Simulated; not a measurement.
# O7Mg2P2, PBE: a self-consistent calculation at fixed positions

Program: an electronic-structure code (development build), plane waves with its own PAW datasets. The cell is a slab in vacuum. It was generated, and needn't be a real material.

## Input

Lengths are in Å, energies in eV and positions fractional. Keys for the starting density, mixing and convergence are left out.

```yaml
crystal:
  lattice:
    - [4.555253, 0.0, 0.0]
    - [-0.038098, -8.274657, 0.0]
    - [0.0, 0.0, 20.9799794]
  atoms:
    - { symbol: O, position: [0.120112, 0.649109, 0.52994002] }
    - { symbol: O, position: [0.321049, 0.007739, 0.45018453] }
    - { symbol: O, position: [0.751907, 0.503349, 0.46117746] }
    - { symbol: O, position: [0.741479, 0.813069, 0.45663968] }
    - { symbol: O, position: [0.328974, 0.308347, 0.44927215] }
    - { symbol: Mg, position: [0.619757, 0.34706, 0.52992828] }
    - { symbol: Mg, position: [0.623484, 0.956267, 0.52707375] }
    - { symbol: P, position: [0.125686, 0.151331, 0.44207809] }
    - { symbol: P, position: [0.951665, 0.655902, 0.46182245] }
    - { symbol: O, position: [0.874807, 0.147063, 0.49808948] }
    - { symbol: O, position: [0.37569, 0.157189, 0.55792191] }
kpoints:
  mp_grid: { grid: [4, 2, 1], shift: [0.0, 0.5, 0.0] }
magnetization:
  spin_polarized: false
scf:
  occupations: { method: fermi_dirac }
hamiltonian:
  pseudopotentials: { kind: paw }
  xc: pbe
basis:
  ecutwfc: 420
efield:
  axis: 3
  dipole_correction: true
```

## Result

- Free energy: -9328.8319 eV per cell, -848.0756 eV per atom (its zero depends on the PAW datasets)
- Energy extrapolated to zero smearing: -9328.7430 eV per cell
- Valence electrons: 72
- k-points at the start of the run: 4
- Spin: not polarised

Electrons near each atom are the smooth valence density's integral over a sphere (radii in Å: O 0.95, Mg 1.40, P 1.39). The spheres may overlap, only waves up to 11 Å⁻¹ are summed, and the values aren't ionic charges.

| Atom | Electrons |
|---|---|
| O 1 | 5.66 |
| O 2 | 5.84 |
| O 3 | 5.81 |
| O 4 | 5.74 |
| O 5 | 5.72 |
| Mg 6 | 9.17 |
| Mg 7 | 9.22 |
| P 8 | 7.62 |
| P 9 | 7.27 |
| O 10 | 5.77 |
| O 11 | 5.48 |

Long-wave Fourier components of the smooth valence density, as the integral over the cell of the density times exp(-iG·r), in electrons:

| h k l | d, Å | Re | Im |
|---|---|---|---|
| 0 0 1 | 20.980 | -69.1 | -3.04 |
| 0 0 2 | 10.490 | 60.7 | 5.36 |
| 0 1 0 | 8.275 | 7.21 | -10.2 |
| 0 1 1 | 7.698 | -5.63 | 9.95 |
| 0 1 -1 | 7.698 | -7.92 | 9.18 |
| 0 0 3 | 6.993 | -48.6 | -6.41 |
| 0 1 2 | 6.497 | 3.40 | -8.58 |
| 0 1 -2 | 6.497 | 7.78 | -7.07 |
| 0 1 3 | 5.341 | -0.93 | 6.49 |
| 0 1 -3 | 5.341 | -6.98 | 4.29 |
| 0 0 4 | 5.245 | 34.4 | 6.00 |
| 1 0 0 | 4.555 | -8.36 | 7.28 |
| 1 0 1 | 4.452 | 7.48 | -10.0 |
| 1 0 -1 | 4.452 | 8.39 | -5.29 |

This state isn't known to be the ground state.
